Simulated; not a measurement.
# O7SrInAlB2, r2SCAN: a self-consistent calculation at fixed positions

Program: an electronic-structure code (development build), plane waves with its own PAW datasets. The cell is a crystal's, with a point defect. It was generated, and needn't be a real material.

## Input

Lengths are in Å, energies in eV and positions fractional. Keys for the starting density, mixing and convergence are left out.

```yaml
crystal:
  lattice:
    - [2.540411, 4.367367, -0.013695]
    - [-2.54817, 4.371846, -0.010933]
    - [-0.001908, -2.936201, 8.325398]
  atoms:
    - { symbol: O, position: [0.47643, 0.494258, 0.509166] }
    - { symbol: O, position: [0.315347, 0.926336, 0.796064] }
    - { symbol: O, position: [0.530078, 0.334919, 0.822734] }
    - { symbol: O, position: [0.960623, 0.536948, 0.785738] }
    - { symbol: O, position: [0.476174, 0.075086, 0.211142] }
    - { symbol: O, position: [0.053073, 0.662028, 0.204799] }
    - { symbol: O, position: [0.680941, 0.485402, 0.209122] }
    - { symbol: Sr, position: [0.995029, 0.985465, 0.995128] }
    - { symbol: In, position: [0.554916, 0.551291, 0.711451] }
    - { symbol: Al, position: [0.453065, 0.447636, 0.297717] }
    - { symbol: B, position: [0.724908, 0.733178, 0.217521] }
    - { symbol: B, position: [0.239988, 0.258399, 0.787124] }
kpoints:
  mp_grid: { grid: [4, 4, 2], shift: [0.5, 0.0, 0.5] }
magnetization:
  spin_polarized: false
scf:
  occupations: { method: fermi_dirac }
  lower_state_search: "off"
hamiltonian:
  pseudopotentials: { kind: paw }
  xc: r2scan
basis:
  ecutwfc: 500
```

## Result

- Free energy: -14007.0308 eV per cell, -1167.2526 eV per atom (its zero depends on the PAW datasets)
- Energy extrapolated to zero smearing: -14007.0308 eV per cell
- Valence electrons: 74
- k-points at the start of the run: 16
- Spin: not polarised

Electrons near each atom are the smooth valence density's integral over a sphere (radii in Å: O 0.95, Sr 1.40, In 1.40, Al 1.40, B 1.15). The spheres may overlap, only waves up to 11 Å⁻¹ are summed, and the values aren't ionic charges.

| Atom | Electrons |
|---|---|
| O 1 | 5.98 |
| O 2 | 5.93 |
| O 3 | 5.93 |
| O 4 | 5.91 |
| O 5 | 5.81 |
| O 6 | 5.82 |
| O 7 | 6.01 |
| Sr 8 | 7.98 |
| In 9 | 13.87 |
| Al 10 | 4.30 |
| B 11 | 4.15 |
| B 12 | 3.78 |

Long-wave Fourier components of the smooth valence density, as its integral over the cell times exp(-iG·r), in electrons:

| h k l | d, Å | Re | Im |
|---|---|---|---|
| 0 0 1 | 8.317 | 10.4 | 9.41 |
| 0 1 0 | 4.332 | -15.9 | 3.63 |
| 1 0 0 | 4.325 | -13.8 | 1.89 |
| 1 1 -1 | 4.308 | -11.8 | -6.73 |
| 0 0 2 | 4.159 | -26.7 | -2.40 |
| 0 1 -1 | 4.153 | 9.93 | 6.99 |
| 1 0 -1 | 4.149 | 7.28 | 6.76 |
| 1 1 0 | 4.117 | 11.4 | -2.82 |
| 0 1 1 | 3.593 | 12.8 | -7.43 |
| 1 1 -2 | 3.588 | 13.6 | 7.42 |
| 1 0 1 | 3.586 | 14.8 | -6.16 |
| 1 0 -2 | 3.304 | 5.45 | -4.82 |
| 0 1 -2 | 3.304 | 7.28 | -7.51 |
| 1 1 1 | 3.278 | 5.88 | 9.27 |

This state isn't known to be the ground state.
